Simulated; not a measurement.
# Cl4TiZr, PBE +U with spin-orbit coupling: a self-consistent calculation at fixed positions

Program: an electronic-structure code (development build), plane waves with its own PAW datasets. The cell is a known structure type with other elements put in, then strained and with its atoms displaced. It was generated, and needn't be a real material.

## Input

Lengths are in Å, energies in eV and positions fractional. Keys for the starting density, mixing and convergence are left out.

```yaml
crystal:
  lattice:
    - [6.150245, -0.056514, 0.020034]
    - [-0.033992, 3.761554, -0.028462]
    - [0.020363, -0.048097, 6.300442]
  atoms:
    - { symbol: Cl, position: [0.208721, 0.953521, 0.319324] }
    - { symbol: Cl, position: [0.739021, 0.963449, 0.714089] }
    - { symbol: Ti, position: [0.99212, 0.992377, 0.978688], spin: 1, spin_axis: [0.00323, -0.00763, 0.99997] }
    - { symbol: Cl, position: [0.272651, 0.504481, 0.816307] }
    - { symbol: Cl, position: [0.792322, 0.617701, 0.15342] }
    - { symbol: Zr, position: [0.03113, 0.447724, 0.476813] }
kpoints:
  mp_grid: { grid: [3, 5, 3], shift: [0.5, 0.0, 0.0] }
magnetization:
  noncollinear: true
  spin_orbit: true
scf:
  occupations: { method: fermi_dirac, width: 0.0382 }
hamiltonian:
  pseudopotentials: { kind: paw_fr }
  xc: pbe
  hubbard:
    projectors: all-electron-ortho-atomic
    sites: [{ species: Ti, l: d, u_eff: 4.9 }]
basis:
  ecutwfc: 420
```

## Result

- Free energy: -11006.5184 eV per cell, -1834.4197 eV per atom (its zero depends on the PAW datasets)
- Energy extrapolated to zero smearing: -11006.5149 eV per cell
- Valence electrons: 52
- k-points at the start of the run: 45
- Spin: spinor wavefunctions
- Total spin moment of the cell: about (0.0, 0.0, 0.0) μB

Electrons near each atom are the smooth valence density's integral over a sphere (radii in Å: Cl 1.28, Ti 1.40, Zr 1.40). The spheres may overlap, only waves up to 11 Å⁻¹ are summed, and the values aren't ionic charges. The spin moments are the program's own, under a smooth weight round each atom that overlaps its neighbours', so an atom can show some of a neighbour's spin and they needn't add up to the total.

| Atom | Electrons | Spin moment (x, y, z), μB |
|---|---|---|
| Cl 1 | 6.45 | 0.01, -0.10, -0.02 |
| Cl 2 | 6.29 | 0.00, 0.02, 0.00 |
| Ti 3 | 11.02 | -0.08, 1.37, 0.29 |
| Cl 4 | 6.25 | 0.00, -0.03, -0.01 |
| Cl 5 | 6.41 | 0.00, 0.02, 0.01 |
| Zr 6 | 10.18 | 0.05, -0.87, -0.18 |

Eigenvalues of the Hubbard occupation matrices (spin and orbital together):

- Ti 3 3d: 0.04 0.05 0.06 0.07 0.09 0.10 0.16 0.17 0.97 0.97

Long-wave Fourier components of the smooth valence density, as its integral over the cell times exp(-iG·r), in electrons:

| h k l | d, Å | Re | Im |
|---|---|---|---|
| 0 0 1 | 6.300 | 2.48 | 0.98 |
| 1 0 0 | 6.149 | 21.7 | -1.33 |
| 1 0 1 | 4.414 | -0.05 | 0.49 |
| 1 0 -1 | 4.387 | 2.08 | 7.04 |
| 0 1 0 | 3.761 | 2.29 | 3.57 |
| 0 1 -1 | 3.251 | 6.15 | 2.27 |
| 1 -1 0 | 3.235 | 4.89 | 3.61 |
| 0 1 1 | 3.208 | 9.82 | 4.37 |
| 1 1 0 | 3.183 | -0.40 | 2.14 |
| 0 0 2 | 3.150 | 3.57 | 4.29 |
| 2 0 0 | 3.075 | -0.14 | -1.09 |
| 1 -1 1 | 2.897 | 1.64 | -1.19 |
| 1 -1 -1 | 2.859 | 23.9 | -3.89 |
| 1 1 -1 | 2.852 | 20.6 | 0.16 |

This state isn't known to be the ground state.
